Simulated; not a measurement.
# Mo2InO8Rb, r2SCAN: a self-consistent calculation at fixed positions

Program: an electronic-structure code (development build), plane waves with its own PAW datasets. The cell is strained, with displaced atoms. It was generated, and needn't be a real material.

## Input

Lengths are in Å, energies in eV and positions fractional. Keys for the starting density, mixing and convergence are left out.

```yaml
crystal:
  lattice:
    - [5.965253, -0.207375, 0.054017]
    - [-3.162219, 4.939573, -0.038995]
    - [0.070787, -0.018138, 7.801789]
  atoms:
    - { symbol: Mo, position: [0.327805, 0.67196, 0.240167] }
    - { symbol: Mo, position: [0.678613, 0.350684, 0.757356] }
    - { symbol: In, position: [0.996049, 0.991925, 0.998805] }
    - { symbol: O, position: [0.343488, 0.681166, 0.489898] }
    - { symbol: O, position: [0.669488, 0.341041, 0.50624] }
    - { symbol: Rb, position: [0.019692, 0.02121, 0.501707] }
    - { symbol: O, position: [0.149836, 0.317121, 0.166972] }
    - { symbol: O, position: [0.704888, 0.849198, 0.182935] }
    - { symbol: O, position: [0.1485, 0.83388, 0.169834] }
    - { symbol: O, position: [0.297978, 0.154167, 0.826] }
    - { symbol: O, position: [0.855775, 0.703292, 0.822882] }
    - { symbol: O, position: [0.841044, 0.140533, 0.810726] }
kpoints:
  mp_grid: { grid: [4, 4, 3], shift: [0.5, 0.5, 0.0] }
magnetization:
  spin_polarized: false
scf:
  occupations: { method: fermi_dirac, width: 0.1212 }
  lower_state_search: "off"
hamiltonian:
  pseudopotentials: { kind: paw }
  xc: r2scan
basis:
  ecutwfc: 500
```

## Result

- Free energy: -23373.9158 eV per cell, -1947.8263 eV per atom (its zero depends on the PAW datasets)
- Energy extrapolated to zero smearing: -23373.9158 eV per cell
- Valence electrons: 98
- k-points at the start of the run: 24
- Spin: not polarised

Electrons near each atom are the smooth valence density's integral over a sphere (radii in Å: Mo 1.40, In 1.40, O 0.95, Rb 1.40). The spheres may overlap, only waves up to 11 Å⁻¹ are summed, and the values aren't ionic charges.

| Atom | Electrons |
|---|---|
| Mo 1 | 13.24 |
| Mo 2 | 13.07 |
| In 3 | 12.02 |
| O 4 | 5.50 |
| O 5 | 5.48 |
| Rb 6 | 7.47 |
| O 7 | 5.76 |
| O 8 | 5.70 |
| O 9 | 5.69 |
| O 10 | 5.70 |
| O 11 | 5.82 |
| O 12 | 5.60 |

Long-wave Fourier components of the smooth valence density, as its integral over the cell times exp(-iG·r), in electrons:

| h k l | d, Å | Re | Im |
|---|---|---|---|
| 0 0 1 | 7.801 | 8.88 | 0.38 |
| 1 -1 0 | 5.237 | 9.23 | -0.39 |
| 1 0 0 | 4.912 | 10.9 | -0.03 |
| 0 1 0 | 4.827 | 8.68 | 1.48 |
| 1 -1 1 | 4.385 | 36.0 | 1.43 |
| 1 -1 -1 | 4.313 | -11.5 | -2.07 |
| 1 0 1 | 4.181 | -10.9 | 0.28 |
| 1 0 -1 | 4.133 | 36.2 | -0.95 |
| 0 1 -1 | 4.112 | -12.0 | 1.13 |
| 0 1 1 | 4.098 | 34.7 | 1.45 |
| 0 0 2 | 3.900 | -12.2 | -0.83 |
| 1 -1 2 | 3.155 | 17.4 | 0.16 |
| 1 -1 -2 | 3.102 | 4.98 | -1.82 |
| 1 0 2 | 3.074 | 3.83 | -2.68 |

This state isn't known to be the ground state.
